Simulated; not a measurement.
# Na2Au2O4, ωPBEh: a self-consistent calculation at fixed positions

Program: an electronic-structure code (development build), plane waves with its own PAW datasets. The cell is strained, with displaced atoms. It was generated, and needn't be a real material.

## Input

Lengths are in Å, energies in eV and positions fractional. Keys for the starting density, mixing and convergence are left out.

```yaml
crystal:
  lattice:
    - [4.089472, 0.031565, -0.061603]
    - [1.99866, -5.656002, -0.144377]
    - [0.0899, -0.113545, -5.740463]
  atoms:
    - { symbol: Na, position: [0.310807, 0.387795, 0.731026] }
    - { symbol: Na, position: [0.694327, 0.620565, 0.264539] }
    - { symbol: Au, position: [0.990032, 0.029244, 0.744151] }
    - { symbol: Au, position: [0.017788, 0.981652, 0.242512] }
    - { symbol: O, position: [0.107762, 0.766824, 0.005164] }
    - { symbol: O, position: [0.880402, 0.232656, 0.493707] }
    - { symbol: O, position: [0.896696, 0.223609, 0.003259] }
    - { symbol: O, position: [0.124076, 0.75549, 0.506296] }
kpoints:
  mp_grid: { grid: [3, 2, 2], shift: [0, 0, 0] }
magnetization:
  spin_polarized: false
scf:
  occupations: { method: fermi_dirac }
hamiltonian:
  pseudopotentials: { kind: paw }
  xc: wpbeh
basis:
  ecutwfc: 420
```

## Result

The hybrid ran on the mesh above. Its free energy and density were then corrected to a 5×3×3 mesh, by adding the change that a PBE run showed between the two meshes.

- Free energy: -31519.4513 eV per cell, -3939.9314 eV per atom (its zero depends on the PAW datasets)
- Valence electrons: 80
- k-points at the start of the run: 8
- Spin: not polarised

Electrons near each atom are the smooth valence density's integral over a sphere (radii in Å: Na 1.40, Au 1.40, O 0.95). The spheres may overlap, only waves up to 11 Å⁻¹ are summed, and the values aren't ionic charges.

| Atom | Electrons |
|---|---|
| Na 1 | 8.24 |
| Na 2 | 8.23 |
| Au 3 | 18.61 |
| Au 4 | 18.64 |
| O 5 | 5.73 |
| O 6 | 5.79 |
| O 7 | 5.79 |
| O 8 | 5.68 |

Long-wave Fourier components of the smooth valence density, as its integral over the cell times exp(-iG·r), in electrons:

| h k l | d, Å | Re | Im |
|---|---|---|---|
| 0 0 1 | 5.735 | -1.53 | -0.32 |
| 0 1 0 | 5.668 | 22.5 | -0.65 |
| 0 1 1 | 4.115 | 15.7 | -0.13 |
| 0 1 -1 | 3.953 | -11.6 | 0.71 |
| 1 0 0 | 3.866 | 37.6 | -0.82 |
| 1 1 0 | 3.825 | 36.9 | -1.08 |
| 1 1 1 | 3.247 | -11.0 | 0.09 |
| 1 0 1 | 3.229 | 12.1 | -0.27 |
| 1 0 -1 | 3.182 | -9.51 | 0.40 |
| 1 1 -1 | 3.121 | 11.6 | -0.47 |
| 0 0 2 | 2.868 | -17.5 | -2.69 |
| 0 2 0 | 2.834 | 5.46 | -2.67 |
| 1 -1 0 | 2.798 | 22.7 | 0.79 |
| 1 2 0 | 2.752 | 21.9 | -3.27 |

This state isn't known to be the ground state.
